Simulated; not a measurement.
# Rh2Sb2, PBE: a self-consistent calculation at fixed positions

Program: an electronic-structure code (development build), plane waves with its own PAW datasets. The cell is a known structure type with other elements put in, at an estimated volume. It was generated, and needn't be a real material.

## Input

Lengths are in Å, energies in eV and positions fractional. Keys for the starting density, mixing and convergence are left out.

```yaml
crystal:
  lattice:
    - [5.64511181, 2.82255591, 2.82255591]
    - [2.82255591, 5.64511181, 2.82255591]
    - [2.82255591, 2.82255591, 5.64511181]
  atoms:
    - { symbol: Rh, position: [0.0, 0.0, 0.0], spin: 4.0 }
    - { symbol: Rh, position: [0.5, 0.5, 0.5], spin: 4.0 }
    - { symbol: Sb, position: [0.25, 0.25, 0.25] }
    - { symbol: Sb, position: [0.75, 0.75, 0.75] }
kpoints:
  mp_grid: { grid: [5, 5, 5], shift: [0.0, 0.0, 0.0] }
magnetization:
  spin_polarized: true
scf:
  occupations: { method: gaussian, width: 0.0231 }
hamiltonian:
  pseudopotentials: { kind: paw }
  xc: pbe
basis:
  ecutwfc: 420
```

## Result

- Free energy: -25774.6863 eV per cell, -6443.6716 eV per atom (its zero depends on the PAW datasets)
- Energy extrapolated to zero smearing: -25774.6859 eV per cell
- Valence electrons: 64
- k-points at the start of the run: 19
- Spin: collinear, with every site's spin moment under 0.01 μB

Electrons near each atom are the smooth valence density's integral over a sphere (radii in Å: Rh 1.40, Sb 1.40). The spheres may overlap, only waves up to 11 Å⁻¹ are summed, and the values aren't ionic charges.

| Atom | Electrons |
|---|---|
| Rh 1 | 16.12 |
| Rh 2 | 16.12 |
| Sb 3 | 13.02 |
| Sb 4 | 13.02 |

Long-wave Fourier components of the smooth valence density, as its integral over the cell times exp(-iG·r), in electrons:

| h k l | d, Å | Re | Im |
|---|---|---|---|
| 2 2 2 | 3.259 | 4.07 | 0.00 |
| 0 1 1 | 3.259 | 4.07 | 0.00 |
| 1 0 1 | 3.259 | 4.07 | 0.00 |
| 1 1 0 | 3.259 | 4.07 | 0.00 |
| 1 2 1 | 2.823 | 37.0 | 0.00 |
| 2 1 1 | 2.823 | 37.0 | 0.00 |
| 1 1 2 | 2.823 | 37.0 | 0.00 |
| 2 3 3 | 1.996 | 25.1 | 0.00 |
| 3 2 3 | 1.996 | 25.1 | 0.00 |
| 3 3 2 | 1.996 | 25.1 | 0.00 |
| 0 1 -1 | 1.996 | 25.0 | 0.00 |
| 1 0 -1 | 1.996 | 25.0 | 0.00 |
| 1 -1 0 | 1.996 | 25.0 | 0.00 |
| 3 3 4 | 1.702 | 0.53 | 0.00 |

This state isn't known to be the ground state.
